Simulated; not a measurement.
# InKRb2F6, r2SCAN: a self-consistent calculation at fixed positions

Program: an electronic-structure code (development build), plane waves with its own PAW datasets. The cell matches entry 1529483 of the Crystallography Open Database, at 0.981 times its volume per atom.

## Input

Lengths are in Å, energies in eV and positions fractional. Keys for the starting density, mixing and convergence are left out.

```yaml
crystal:
  lattice:
    - [-3.18967285, 3.18967285, 4.52079538]
    - [3.18967285, -3.18967285, 4.52079538]
    - [3.18967285, 3.18967285, -4.52079538]
  atoms:
    - { symbol: In, position: [0.0, 0.0, 0.0] }
    - { symbol: K, position: [0.5, 0.5, 0.0] }
    - { symbol: Rb, position: [0.75, 0.25, 0.5] }
    - { symbol: Rb, position: [0.25, 0.75, 0.5] }
    - { symbol: F, position: [0.261, 0.807, 0.068] }
    - { symbol: F, position: [0.807, 0.739, 0.546] }
    - { symbol: F, position: [0.739, 0.193, 0.932] }
    - { symbol: F, position: [0.193, 0.261, 0.454] }
    - { symbol: F, position: [0.214, 0.214, 0.0] }
    - { symbol: F, position: [0.786, 0.786, 0.0] }
kpoints:
  mp_grid: { grid: [4, 4, 4], shift: [0.0, 0.0, 0.0] }
magnetization:
  spin_polarized: false
scf:
  occupations: { method: fermi_dirac, width: 0.02 }
  lower_state_search: "off"
hamiltonian:
  pseudopotentials: { kind: paw }
  xc: r2scan
basis:
  ecutwfc: 500
```

## Result

- Free energy: -18581.0040 eV per cell, -1858.1004 eV per atom (its zero depends on the PAW datasets)
- Energy extrapolated to zero smearing: -18581.0040 eV per cell
- Valence electrons: 82
- k-points at the start of the run: 14
- Spin: not polarised

Electrons near each atom are the smooth valence density's integral over a sphere (radii in Å: In 1.40, K 1.40, Rb 1.40, F 0.96). The spheres may overlap, only waves up to 11 Å⁻¹ are summed, and the values aren't ionic charges.

| Atom | Electrons |
|---|---|
| In 1 | 12.04 |
| K 2 | 7.93 |
| Rb 3 | 7.44 |
| Rb 4 | 7.44 |
| F 5 | 6.75 |
| F 6 | 6.75 |
| F 7 | 6.75 |
| F 8 | 6.75 |
| F 9 | 6.78 |
| F 10 | 6.78 |

Long-wave Fourier components of the smooth valence density, as the integral over the cell of the density times exp(-iG·r), in electrons:

| h k l | d, Å | Re | Im |
|---|---|---|---|
| 1 0 -1 | 5.213 | 9.84 | 0.00 |
| 0 1 0 | 5.213 | 9.84 | 0.00 |
| 0 1 -1 | 5.213 | 9.84 | 0.00 |
| 1 0 0 | 5.213 | 9.84 | 0.00 |
| 1 1 -1 | 4.521 | 18.4 | 0.00 |
| 0 0 1 | 4.511 | 16.4 | 0.00 |
| 1 -1 0 | 4.511 | 16.4 | 0.00 |
| 0 2 -1 | 3.193 | 11.3 | 0.00 |
| 1 1 -2 | 3.193 | 11.3 | 0.00 |
| 2 0 -1 | 3.193 | 11.3 | 0.00 |
| 1 1 0 | 3.193 | 11.3 | 0.00 |
| 1 -1 -1 | 3.190 | 13.7 | 0.00 |
| 1 -1 1 | 3.190 | 13.7 | 0.00 |
| 1 2 -2 | 2.725 | -1.35 | 0.00 |

This state isn't known to be the ground state.
